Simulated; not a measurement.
# Cu3Ru3As3, PBEsol: a self-consistent calculation at fixed positions

Program: an electronic-structure code (development build), plane waves with its own PAW datasets. The cell is a known structure type with other elements put in, at an estimated volume. It was generated, and needn't be a real material.

## Input

Lengths are in Å, energies in eV and positions fractional. Keys for the starting density, mixing and convergence are left out.

```yaml
crystal:
  lattice:
    - [6.605563, 0.0, 0.0]
    - [-3.302781, 5.720587, 0.0]
    - [0.0, 0.0, 3.663956]
  atoms:
    - { symbol: Cu, position: [0.594, 0.0, 0.5] }
    - { symbol: Cu, position: [0.406, 0.406, 0.5] }
    - { symbol: Cu, position: [0.0, 0.594, 0.5] }
    - { symbol: Ru, position: [0.257, 0.0, 0.0] }
    - { symbol: Ru, position: [0.743, 0.743, 0.0] }
    - { symbol: Ru, position: [0.0, 0.257, 0.0] }
    - { symbol: As, position: [0.0, 0.0, 0.5] }
    - { symbol: As, position: [0.3333, 0.6667, 0.0] }
    - { symbol: As, position: [0.6667, 0.3333, 0.0] }
kpoints:
  mp_grid: { grid: [3, 3, 5], shift: [0.0, 0.0, 0.0] }
magnetization:
  spin_polarized: false
scf:
  occupations: { method: cold, width: 0.0147 }
  lower_state_search: "off"
hamiltonian:
  pseudopotentials: { kind: paw }
  xc: pbesol
basis:
  ecutwfc: 420
```

## Result

- Free energy: -51654.5275 eV per cell, -5739.3919 eV per atom (its zero depends on the PAW datasets)
- Energy extrapolated to zero smearing: -51654.5274 eV per cell
- Valence electrons: 150
- k-points at the start of the run: 12
- Spin: not polarised

Electrons near each atom are the smooth valence density's integral over a sphere (radii in Å: Cu 1.40, Ru 1.40, As 1.40). The spheres may overlap, only waves up to 11 Å⁻¹ are summed, and the values aren't ionic charges.

| Atom | Electrons |
|---|---|
| Cu 1 | 18.36 |
| Cu 2 | 18.36 |
| Cu 3 | 18.36 |
| Ru 4 | 15.19 |
| Ru 5 | 15.19 |
| Ru 6 | 15.19 |
| As 7 | 14.61 |
| As 8 | 14.23 |
| As 9 | 14.23 |

Long-wave Fourier components of the smooth valence density, as its integral over the cell times exp(-iG·r), in electrons:

| h k l | d, Å | Re | Im |
|---|---|---|---|
| 0 1 0 | 5.721 | 1.01 | 0.00 |
| 1 0 0 | 5.721 | 1.01 | 0.00 |
| 1 -1 0 | 5.721 | 1.00 | 0.00 |
| 0 0 1 | 3.664 | -2.08 | 0.00 |
| 1 1 0 | 3.303 | 1.00 | 8.99 |
| 1 -2 0 | 3.303 | 1.00 | 8.99 |
| 2 -1 0 | 3.303 | 1.00 | -8.99 |
| 0 1 1 | 3.085 | -1.62 | 0.00 |
| 0 1 -1 | 3.085 | -1.62 | 0.00 |
| 1 0 1 | 3.085 | -1.62 | 0.00 |
| 1 0 -1 | 3.085 | -1.62 | 0.00 |
| 1 -1 1 | 3.085 | -1.63 | 0.00 |
| 1 -1 -1 | 3.085 | -1.63 | 0.00 |
| 0 2 0 | 2.860 | 15.9 | 0.00 |

This state isn't known to be the ground state.
